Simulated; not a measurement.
# Bi2P4F8Li2, RPBE: a self-consistent calculation at fixed positions

Program: an electronic-structure code (development build), plane waves with its own PAW datasets. The cell is a known structure type with other elements put in, at an estimated volume, with no exact symmetry. It was generated, and needn't be a real material.

## Input

Lengths are in Å, energies in eV and positions fractional. Keys for the starting density, mixing and convergence are left out.

```yaml
crystal:
  lattice:
    - [7.34628341, 0.00962724, 0.00379537]
    - [0.00962724, 7.22326592, -0.02337704]
    - [0.00239144, -0.01473335, 4.55475153]
  atoms:
    - { symbol: Bi, position: [0.228314, 0.266714, 0.508256] }
    - { symbol: Bi, position: [0.739597, 0.762448, 0.506627] }
    - { symbol: P, position: [0.009247, 0.987178, 0.994405] }
    - { symbol: P, position: [0.500417, 0.982401, 0.004716] }
    - { symbol: P, position: [0.532881, 0.517816, 0.004028] }
    - { symbol: P, position: [0.01021, 0.50103, 0.990314] }
    - { symbol: F, position: [0.25557, 0.958373, 0.240471] }
    - { symbol: F, position: [0.505903, 0.243037, 0.235309] }
    - { symbol: F, position: [0.238891, 0.527621, 0.269873] }
    - { symbol: F, position: [0.982906, 0.262652, 0.239733] }
    - { symbol: F, position: [0.729291, 0.030411, 0.701762] }
    - { symbol: F, position: [0.019926, 0.749149, 0.793257] }
    - { symbol: F, position: [0.726756, 0.486903, 0.785013] }
    - { symbol: F, position: [0.475104, 0.739264, 0.772867] }
    - { symbol: Li, position: [0.752411, 0.260362, 0.567646] }
    - { symbol: Li, position: [0.290369, 0.756073, 0.495209] }
kpoints:
  mp_grid: { grid: [3, 3, 4], shift: [0.0, 0.0, 0.0] }
magnetization:
  spin_polarized: false
scf:
  occupations: { method: fermi_dirac }
  lower_state_search: "off"
hamiltonian:
  pseudopotentials: { kind: paw }
  xc: rpbe
basis:
  ecutwfc: 420
```

## Result

- Free energy: -34744.2105 eV per cell, -2171.5132 eV per atom (its zero depends on the PAW datasets)
- Energy extrapolated to zero smearing: -34744.1148 eV per cell
- Valence electrons: 112
- k-points at the start of the run: 19
- Spin: not polarised

Electrons near each atom are the smooth valence density's integral over a sphere (radii in Å: Bi 1.40, P 1.39, F 0.96, Li 1.40). The spheres may overlap, only waves up to 11 Å⁻¹ are summed, and the values aren't ionic charges.

| Atom | Electrons |
|---|---|
| Bi 1 | 12.66 |
| Bi 2 | 12.71 |
| P 3 | 4.22 |
| P 4 | 4.21 |
| P 5 | 4.78 |
| P 6 | 4.30 |
| F 7 | 6.70 |
| F 8 | 6.67 |
| F 9 | 6.72 |
| F 10 | 6.72 |
| F 11 | 6.75 |
| F 12 | 6.73 |
| F 13 | 6.80 |
| F 14 | 6.76 |
| Li 15 | 3.32 |
| Li 16 | 3.38 |

Long-wave Fourier components of the smooth valence density, as its integral over the cell times exp(-iG·r), in electrons:

| h k l | d, Å | Re | Im |
|---|---|---|---|
| 1 0 0 | 7.346 | -1.21 | -0.52 |
| 0 1 0 | 7.223 | -1.29 | 2.33 |
| 1 1 0 | 5.157 | -12.5 | -1.65 |
| 1 -1 0 | 5.144 | 9.97 | 4.36 |
| 0 0 1 | 4.555 | -11.0 | 1.17 |
| 1 0 1 | 3.873 | -20.8 | -1.46 |
| 1 0 -1 | 3.869 | 21.6 | 1.25 |
| 0 1 -1 | 3.864 | 16.1 | 2.65 |
| 0 1 1 | 3.841 | -19.6 | 1.80 |
| 2 0 0 | 3.673 | -12.8 | -6.57 |
| 0 2 0 | 3.612 | -14.1 | 3.33 |
| 1 1 -1 | 3.421 | 14.3 | -4.19 |
| 1 -1 1 | 3.419 | -13.3 | -6.61 |
| 1 1 1 | 3.407 | 14.5 | -1.46 |

This state isn't known to be the ground state.
